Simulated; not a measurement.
# N8Ge6, LDA: a self-consistent calculation at fixed positions

Program: an electronic-structure code (development build), plane waves with its own PAW datasets. The cell is a known structure type with other elements put in, at an estimated volume. It was generated, and needn't be a real material.

## Input

Lengths are in Å, energies in eV and positions fractional. Keys for the starting density, mixing and convergence are left out.

```yaml
crystal:
  lattice:
    - [7.912094, 0.0, 0.0]
    - [-3.956047, 6.852076, 0.0]
    - [0.0, 0.0, 3.027202]
  atoms:
    - { symbol: "N", position: [0.3333, 0.6667, 0.25] }
    - { symbol: "N", position: [0.6666, 0.3333, 0.75] }
    - { symbol: "N", position: [0.3399, 0.0357, 0.25] }
    - { symbol: "N", position: [0.3042, 0.3399, 0.75] }
    - { symbol: "N", position: [0.9643, 0.3042, 0.25] }
    - { symbol: "N", position: [0.6601, 0.9643, 0.75] }
    - { symbol: "N", position: [0.6958, 0.6601, 0.25] }
    - { symbol: "N", position: [0.0357, 0.6958, 0.75] }
    - { symbol: Ge, position: [0.1842, 0.7704, 0.25] }
    - { symbol: Ge, position: [0.4138, 0.1842, 0.75] }
    - { symbol: Ge, position: [0.2296, 0.4138, 0.25] }
    - { symbol: Ge, position: [0.8158, 0.2296, 0.75] }
    - { symbol: Ge, position: [0.5862, 0.8158, 0.25] }
    - { symbol: Ge, position: [0.7704, 0.5862, 0.75] }
kpoints:
  mp_grid: { grid: [3, 3, 6], shift: [0.0, 0.0, 0.5] }
magnetization:
  spin_polarized: false
scf:
  occupations: { method: fermi_dirac }
  lower_state_search: "off"
hamiltonian:
  pseudopotentials: { kind: paw }
  xc: lda
basis:
  ecutwfc: 420
```

## Result

- Free energy: -28287.0680 eV per cell, -2020.5049 eV per atom (its zero depends on the PAW datasets)
- Energy extrapolated to zero smearing: -28287.0680 eV per cell
- Valence electrons: 124
- k-points at the start of the run: 15
- Spin: not polarised

Electrons near each atom are the smooth valence density's integral over a sphere (radii in Å: N 1.02, Ge 1.40). The spheres may overlap, only waves up to 11 Å⁻¹ are summed, and the values aren't ionic charges.

| Atom | Electrons |
|---|---|
| N 1 | 5.42 |
| N 2 | 5.42 |
| N 3 | 5.16 |
| N 4 | 5.16 |
| N 5 | 5.16 |
| N 6 | 5.16 |
| N 7 | 5.16 |
| N 8 | 5.16 |
| Ge 9 | 14.69 |
| Ge 10 | 14.69 |
| Ge 11 | 14.69 |
| Ge 12 | 14.69 |
| Ge 13 | 14.69 |
| Ge 14 | 14.69 |

Long-wave Fourier components of the smooth valence density, as its integral over the cell times exp(-iG·r), in electrons:

| h k l | d, Å | Re | Im |
|---|---|---|---|
| 0 1 0 | 6.852 | -12.0 | 0.00 |
| 1 0 0 | 6.852 | -12.0 | 0.00 |
| 1 -1 0 | 6.852 | -12.0 | 0.00 |
| 1 1 0 | 3.956 | -13.9 | 0.00 |
| 1 -2 0 | 3.956 | -13.9 | 0.00 |
| 2 -1 0 | 3.956 | -13.9 | 0.01 |
| 0 2 0 | 3.426 | -30.0 | 0.00 |
| 2 0 0 | 3.426 | -30.0 | 0.00 |
| 2 -2 0 | 3.426 | -30.0 | 0.00 |
| 0 1 1 | 2.769 | 29.0 | 0.00 |
| 0 1 -1 | 2.769 | -29.0 | 0.00 |
| 1 0 1 | 2.769 | -29.0 | 0.00 |
| 1 0 -1 | 2.769 | 29.0 | 0.00 |
| 1 -1 1 | 2.769 | 29.0 | 0.00 |

This state isn't known to be the ground state.
